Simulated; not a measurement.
# Ca3Mg2S8, a composed functional: a self-consistent calculation at fixed positions

Program: an electronic-structure code (development build), plane waves with its own PAW datasets. The cell is a known structure type with other elements put in, at an estimated volume. It was generated, and needn't be a real material.

## Input

Lengths are in Å, energies in eV and positions fractional. Keys for the starting density, mixing and convergence are left out.

```yaml
crystal:
  lattice:
    - [0.0, 6.348812, 0.0]
    - [5.651136, -3.174406, 0.0]
    - [-1.906083, 3.174406, -7.366291]
  atoms:
    - { symbol: Ca, position: [0.0, 0.0, 0.0] }
    - { symbol: Ca, position: [0.7997, 0.1992, 0.5998] }
    - { symbol: Ca, position: [0.2003, 0.8008, 0.4002] }
    - { symbol: Mg, position: [0.5926, 0.4032, 0.218] }
    - { symbol: Mg, position: [0.4074, 0.5968, 0.782] }
    - { symbol: S, position: [0.734, 0.761, 0.293] }
    - { symbol: S, position: [0.266, 0.239, 0.707] }
    - { symbol: S, position: [0.674, 0.306, 0.958] }
    - { symbol: S, position: [0.326, 0.694, 0.042] }
    - { symbol: S, position: [0.7867, 0.7296, 0.6942] }
    - { symbol: S, position: [0.7513, 0.2704, 0.3058] }
    - { symbol: S, position: [0.2133, 0.2704, 0.3058] }
    - { symbol: S, position: [0.2487, 0.7296, 0.6942] }
kpoints:
  mp_grid: { grid: [4, 4, 3], shift: [0.0, 0.0, 0.5] }
magnetization:
  spin_polarized: false
scf:
  occupations: { method: fermi_dirac }
  lower_state_search: "off"
hamiltonian:
  pseudopotentials: { kind: paw }
  xc: { exchange: r2scan, correlation: pbesol }
basis:
  ecutwfc: 500
```

## Result

- Free energy: -16604.4661 eV per cell, -1277.2666 eV per atom (its zero depends on the PAW datasets)
- Energy extrapolated to zero smearing: -16604.2363 eV per cell
- Valence electrons: 98
- k-points at the start of the run: 26
- Spin: not polarised

Electrons near each atom are the smooth valence density's integral over a sphere (radii in Å: Ca 1.40, Mg 1.40, S 1.32). The spheres may overlap, only waves up to 11 Å⁻¹ are summed, and the values aren't ionic charges.

| Atom | Electrons |
|---|---|
| Ca 1 | 8.36 |
| Ca 2 | 8.40 |
| Ca 3 | 8.40 |
| Mg 4 | 11.13 |
| Mg 5 | 11.13 |
| S 6 | 5.42 |
| S 7 | 5.42 |
| S 8 | 5.42 |
| S 9 | 5.42 |
| S 10 | 5.37 |
| S 11 | 5.37 |
| S 12 | 5.37 |
| S 13 | 5.37 |

Long-wave Fourier components of the smooth valence density, as its integral over the cell times exp(-iG·r), in electrons:

| h k l | d, Å | Re | Im |
|---|---|---|---|
| 0 0 1 | 7.366 | -1.53 | 0.00 |
| 0 1 0 | 5.471 | -6.56 | 0.00 |
| 1 0 0 | 5.371 | -4.93 | 0.00 |
| 1 -1 1 | 5.371 | -4.93 | 0.00 |
| 0 1 -1 | 5.037 | 5.50 | 0.00 |
| 1 0 1 | 4.946 | 3.95 | 0.00 |
| 1 -1 0 | 4.946 | 3.95 | 0.00 |
| 0 1 1 | 3.945 | -7.61 | 0.00 |
| 1 0 -1 | 3.913 | -9.83 | 0.00 |
| 1 -1 2 | 3.913 | -9.83 | 0.00 |
| 0 0 2 | 3.683 | -14.5 | 0.00 |
| 0 1 -2 | 3.487 | 24.3 | 0.00 |
| 1 0 2 | 3.451 | 23.8 | 0.00 |
| 1 -1 -1 | 3.451 | 23.8 | 0.00 |

This state isn't known to be the ground state.
